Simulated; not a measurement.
# TeO2La2, PBE: a self-consistent calculation at fixed positions

Program: an electronic-structure code (development build), plane waves with its own PAW datasets. The cell is strained, with displaced atoms. It was generated, and needn't be a real material.

## Input

Lengths are in Å, energies in eV and positions fractional. Keys for the starting density, mixing and convergence are left out.

```yaml
crystal:
  lattice:
    - [0.070749, 4.24868, 0.042899]
    - [4.142588, 0.070749, -0.05963]
    - [2.201368, 2.091586, -6.164349]
  atoms:
    - { symbol: Te, position: [0.998465, 0.993849, 0.011569] }
    - { symbol: O, position: [0.241746, 0.774578, 0.492667] }
    - { symbol: O, position: [0.760436, 0.237202, 0.495191] }
    - { symbol: La, position: [0.37065, 0.326185, 0.31353] }
    - { symbol: La, position: [0.689555, 0.672861, 0.693317] }
kpoints:
  mp_grid: { grid: [5, 5, 3], shift: [0.5, 0.0, 0.5] }
magnetization:
  spin_polarized: false
scf:
  occupations: { method: fermi_dirac }
  lower_state_search: "off"
hamiltonian:
  pseudopotentials: { kind: paw }
  xc: pbe
basis:
  ecutwfc: 420
```

## Result

- Free energy: -20624.5878 eV per cell, -4124.9176 eV per atom (its zero depends on the PAW datasets)
- Energy extrapolated to zero smearing: -20624.5877 eV per cell
- Valence electrons: 50
- k-points at the start of the run: 38
- Spin: not polarised

Electrons near each atom are the smooth valence density's integral over a sphere (radii in Å: Te 1.40, O 0.95, La 1.40). The spheres may overlap, only waves up to 11 Å⁻¹ are summed, and the values aren't ionic charges.

| Atom | Electrons |
|---|---|
| Te 1 | 14.22 |
| O 2 | 5.71 |
| O 3 | 5.70 |
| La 4 | 8.34 |
| La 5 | 8.28 |

Long-wave Fourier components of the smooth valence density, as the integral over the cell of the density times exp(-iG·r), in electrons:

| h k l | d, Å | Re | Im |
|---|---|---|---|
| 0 0 1 | 6.153 | -3.65 | -1.34 |
| 1 0 0 | 4.041 | 6.05 | 1.32 |
| 1 0 1 | 3.987 | 4.21 | 0.72 |
| 0 1 1 | 3.960 | 2.81 | -0.23 |
| 0 1 0 | 3.888 | 7.40 | 0.36 |
| 0 0 2 | 3.076 | 12.6 | -0.41 |
| 1 1 1 | 3.016 | 8.17 | -1.84 |
| 1 0 -1 | 2.983 | 16.7 | -0.53 |
| 0 1 2 | 2.959 | 17.7 | -1.25 |
| 1 0 2 | 2.918 | 17.1 | -2.90 |
| 1 -1 0 | 2.915 | 7.83 | -1.99 |
| 0 1 -1 | 2.870 | 15.3 | 1.26 |
| 1 1 2 | 2.715 | 15.4 | -0.19 |
| 1 1 0 | 2.701 | 13.7 | 0.67 |

This state isn't known to be the ground state.
